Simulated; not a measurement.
# Au3Ga3Mg3, a composed functional: a self-consistent calculation at fixed positions

Program: an electronic-structure code (development build), plane waves with its own PAW datasets. The cell matches entry 2019455 of the Crystallography Open Database, at 0.979 times its volume per atom.

## Input

Lengths are in Å, energies in eV and positions fractional. Keys for the starting density, mixing and convergence are left out.

```yaml
crystal:
  lattice:
    - [7.316546, 0.0, 0.0]
    - [-3.658273, 6.336316, 0.0]
    - [0.0, 0.0, 3.350148]
  atoms:
    - { symbol: Au, position: [0.0, 0.0, 0.0] }
    - { symbol: Au, position: [0.3333, 0.6667, 0.5] }
    - { symbol: Au, position: [0.6667, 0.3333, 0.5] }
    - { symbol: Ga, position: [0.2816, 0.0, 0.5] }
    - { symbol: Ga, position: [0.7184, 0.7184, 0.5] }
    - { symbol: Ga, position: [0.0, 0.2816, 0.5] }
    - { symbol: Mg, position: [0.6152, 0.0, 0.0] }
    - { symbol: Mg, position: [0.3848, 0.3848, 0.0] }
    - { symbol: Mg, position: [0.0, 0.6152, 0.0] }
kpoints:
  mp_grid: { grid: [2, 2, 3], shift: [0, 0, 0] }
magnetization:
  spin_polarized: false
scf:
  occupations: { method: fermi_dirac, width: 0.0179 }
hamiltonian:
  pseudopotentials: { kind: paw }
  xc: { exchange: pbe, correlation: pbe, exx: { coeff: 0.239 } }
basis:
  ecutwfc: 420
```

## Result

The hybrid ran on the mesh above. Its free energy and density were then corrected to a 3×3×5 mesh, by adding the change that a PBE run showed between the two meshes.

- Free energy: -56574.9581 eV per cell, -6286.1065 eV per atom (its zero depends on the PAW datasets)
- Valence electrons: 126
- k-points at the start of the run: 6
- Spin: not polarised

Electrons near each atom are the smooth valence density's integral over a sphere (radii in Å: Au 1.40, Ga 1.40, Mg 1.40). The spheres may overlap, only waves up to 11 Å⁻¹ are summed, and the values aren't ionic charges.

| Atom | Electrons |
|---|---|
| Au 1 | 18.15 |
| Au 2 | 18.01 |
| Au 3 | 18.01 |
| Ga 4 | 12.07 |
| Ga 5 | 12.08 |
| Ga 6 | 12.07 |
| Mg 7 | 9.01 |
| Mg 8 | 9.01 |
| Mg 9 | 9.01 |

Long-wave Fourier components of the smooth valence density, as its integral over the cell times exp(-iG·r), in electrons:

| h k l | d, Å | Re | Im |
|---|---|---|---|
| 1 0 0 | 6.336 | 2.63 | 0.01 |
| 0 1 0 | 6.336 | 2.63 | 0.01 |
| 1 -1 0 | 6.336 | 2.61 | 0.00 |
| 1 1 0 | 3.658 | 17.1 | -5.66 |
| 2 -1 0 | 3.658 | 17.1 | 5.62 |
| 1 -2 0 | 3.658 | 17.1 | -5.62 |
| 0 0 1 | 3.350 | -19.5 | 0.00 |
| 2 0 0 | 3.168 | 1.06 | -0.01 |
| 0 2 0 | 3.168 | 1.06 | -0.01 |
| 2 -2 0 | 3.168 | 1.15 | 0.00 |
| 0 1 1 | 2.962 | 14.2 | 0.00 |
| 0 1 -1 | 2.962 | 14.2 | 0.00 |
| 1 0 1 | 2.962 | 14.2 | 0.00 |
| 1 0 -1 | 2.962 | 14.2 | 0.00 |

This state isn't known to be the ground state.
